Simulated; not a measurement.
# Ga4Sc6S16Na2Se, a composed functional: a self-consistent calculation at fixed positions

Program: an electronic-structure code (development build), plane waves with its own PAW datasets. The cell is a crystal's, with a point defect. It was generated, and needn't be a real material.

## Input

Lengths are in Å, energies in eV and positions fractional. Keys for the starting density, mixing and convergence are left out.

```yaml
crystal:
  lattice:
    - [3.818544, 6.680122, 0.189584]
    - [-3.874547, 6.887793, 6.389055]
    - [4.117164, -6.677193, 6.3128]
  atoms:
    - { symbol: Ga, position: [0.655876, 0.034391, 0.360711] }
    - { symbol: Ga, position: [0.663196, 0.534084, 0.866559] }
    - { symbol: Ga, position: [0.338058, 0.460178, 0.138651] }
    - { symbol: Ga, position: [0.333302, 0.966531, 0.627487] }
    - { symbol: Sc, position: [0.504887, 0.748564, 0.250644] }
    - { symbol: Sc, position: [0.509182, 0.243879, 0.752037] }
    - { symbol: Sc, position: [0.999022, 0.752645, 0.246808] }
    - { symbol: Sc, position: [0.001226, 0.2569, 0.754017] }
    - { symbol: Sc, position: [0.48816, 0.002429, 0.994068] }
    - { symbol: Sc, position: [0.507664, 0.503397, 0.499659] }
    - { symbol: S, position: [0.667221, 0.716899, 0.056069] }
    - { symbol: S, position: [0.666241, 0.216635, 0.550434] }
    - { symbol: S, position: [0.32332, 0.781865, 0.446246] }
    - { symbol: S, position: [0.327377, 0.279983, 0.949731] }
    - { symbol: S, position: [0.363043, 0.030369, 0.202961] }
    - { symbol: S, position: [0.353315, 0.5355, 0.708924] }
    - { symbol: S, position: [0.824485, 0.792075, 0.446098] }
    - { symbol: S, position: [0.826812, 0.294027, 0.946792] }
    - { symbol: S, position: [0.820317, 0.030215, 0.208702] }
    - { symbol: S, position: [0.81822, 0.539245, 0.708499] }
    - { symbol: S, position: [0.17528, 0.472027, 0.293465] }
    - { symbol: S, position: [0.174531, 0.972512, 0.793762] }
    - { symbol: S, position: [0.182498, 0.698879, 0.058076] }
    - { symbol: S, position: [0.188832, 0.203803, 0.565535] }
    - { symbol: S, position: [0.645337, 0.47474, 0.294631] }
    - { symbol: S, position: [0.647312, 0.975438, 0.799982] }
    - { symbol: Na, position: [0.003068, 0.255981, 0.257372] }
    - { symbol: Na, position: [0.000404, 0.746344, 0.755581] }
    - { symbol: Se, position: [0.984523, 0.51636, 0.506574] }
kpoints:
  mp_grid: { grid: [3, 2, 2], shift: [0.0, 0.5, 0.5] }
magnetization:
  spin_polarized: false
scf:
  occupations: { method: fermi_dirac }
  lower_state_search: "off"
hamiltonian:
  pseudopotentials: { kind: paw }
  xc:
    exchange: { pbe: { weight: 1.0, kappa: 0.768, mu: 0.1128 } }
    correlation: { pbe: { weight: 1.0, beta: 0.0864 } }
basis:
  ecutwfc: 420
```

## Result

- Free energy: -49952.9467 eV per cell, -1722.5154 eV per atom (its zero depends on the PAW datasets)
- Energy extrapolated to zero smearing: -49952.8256 eV per cell
- Valence electrons: 248
- k-points at the start of the run: 6
- Spin: not polarised

Electrons near each atom are the smooth valence density's integral over a sphere (radii in Å: Ga 1.40, Sc 1.40, S 1.32, Na 1.40, Se 1.40). The spheres may overlap, only waves up to 11 Å⁻¹ are summed, and the values aren't ionic charges.

| Atom | Electrons |
|---|---|
| Ga 1 | 12.22 |
| Ga 2 | 12.15 |
| Ga 3 | 12.18 |
| Ga 4 | 12.11 |
| Sc 5 | 9.42 |
| Sc 6 | 9.41 |
| Sc 7 | 9.44 |
| Sc 8 | 9.42 |
| Sc 9 | 9.47 |
| Sc 10 | 9.41 |
| S 11 | 5.33 |
| S 12 | 5.31 |
| S 13 | 5.34 |
| S 14 | 5.34 |
| S 15 | 5.37 |
| S 16 | 5.28 |
| S 17 | 5.28 |
| S 18 | 5.27 |
| S 19 | 5.30 |
| S 20 | 5.31 |
| S 21 | 5.30 |
| S 22 | 5.28 |
| S 23 | 5.29 |
| S 24 | 5.32 |
| S 25 | 5.33 |
| S 26 | 5.31 |
| Na 27 | 8.22 |
| Na 28 | 8.25 |
| Se 29 | 14.75 |

Long-wave Fourier components of the smooth valence density, as its integral over the cell times exp(-iG·r), in electrons:

| h k l | d, Å | Re | Im |
|---|---|---|---|
| 0 0 1 | 9.379 | -14.6 | 0.03 |
| 0 1 0 | 9.222 | -15.5 | 1.54 |
| 0 1 -1 | 6.834 | -15.1 | -2.01 |
| 1 1 -1 | 6.727 | -16.0 | 0.73 |
| 1 1 0 | 6.721 | -16.7 | -0.61 |
| 1 0 0 | 6.675 | -17.3 | 1.21 |
| 1 0 -1 | 6.438 | -13.9 | -3.05 |
| 0 1 1 | 6.345 | 23.7 | -2.35 |
| 1 0 1 | 4.795 | -13.1 | 0.18 |
| 1 2 -1 | 4.790 | -13.7 | 0.84 |
| 1 1 -2 | 4.724 | -13.2 | -3.95 |
| 1 1 1 | 4.719 | 23.0 | 0.66 |
| 1 2 0 | 4.697 | -26.4 | 1.46 |
| 0 0 2 | 4.689 | -26.8 | 0.82 |

This state isn't known to be the ground state.
